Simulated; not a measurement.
# Cr2, a composed functional: a self-consistent calculation at fixed positions

Program: an electronic-structure code (development build), plane waves with its own PAW datasets. The cell is a known structure type with other elements put in, at an estimated volume. It was generated, and needn't be a real material.

## Input

Lengths are in Å, energies in eV and positions fractional. Keys for the starting density, mixing and convergence are left out.

```yaml
crystal:
  lattice:
    - [2.670357, 0.0, 0.0]
    - [-1.335178, 2.312598, 0.0]
    - [0.0, 0.0, 4.159567]
  atoms:
    - { symbol: Cr, position: [0.33333, 0.66667, 0.25] }
    - { symbol: Cr, position: [0.66666, 0.33333, 0.75] }
kpoints:
  mp_grid: { grid: [8, 8, 4], shift: [0.0, 0.0, 0.5] }
magnetization:
  spin_polarized: false
scf:
  occupations: { method: gaussian, width: 0.0258 }
  lower_state_search: "off"
hamiltonian:
  pseudopotentials: { kind: paw }
  xc: { exchange: r2scan, correlation: pbesol }
basis:
  ecutwfc: 500
```

## Result

- Free energy: -6770.7606 eV per cell, -3385.3803 eV per atom (its zero depends on the PAW datasets)
- Energy extrapolated to zero smearing: -6770.7595 eV per cell
- Valence electrons: 28
- k-points at the start of the run: 20
- Spin: not polarised

Electrons near each atom are the smooth valence density's integral over a sphere (radii in Å: Cr 1.40). The spheres may overlap, only waves up to 11 Å⁻¹ are summed, and the values aren't ionic charges.

| Atom | Electrons |
|---|---|
| Cr 1 | 13.67 |
| Cr 2 | 13.67 |

Long-wave Fourier components of the smooth valence density, as its integral over the cell times exp(-iG·r), in electrons:

| h k l | d, Å | Re | Im |
|---|---|---|---|
| 1 -1 0 | 2.313 | -7.62 | 0.00 |
| 0 1 0 | 2.313 | -7.62 | 0.00 |
| 1 0 0 | 2.313 | -7.62 | 0.00 |
| 0 0 2 | 2.080 | -13.6 | 0.00 |
| 1 -1 1 | 2.021 | 11.4 | 0.00 |
| 1 -1 -1 | 2.021 | -11.4 | 0.00 |
| 0 1 1 | 2.021 | 11.4 | 0.00 |
| 0 1 -1 | 2.021 | -11.4 | 0.00 |
| 1 0 1 | 2.021 | -11.4 | 0.00 |
| 1 0 -1 | 2.021 | 11.4 | 0.00 |
| 0 1 2 | 1.546 | 4.72 | 0.00 |
| 0 1 -2 | 1.546 | 4.72 | 0.00 |
| 1 0 2 | 1.546 | 4.72 | 0.00 |
| 1 0 -2 | 1.546 | 4.72 | 0.00 |

This state isn't known to be the ground state.
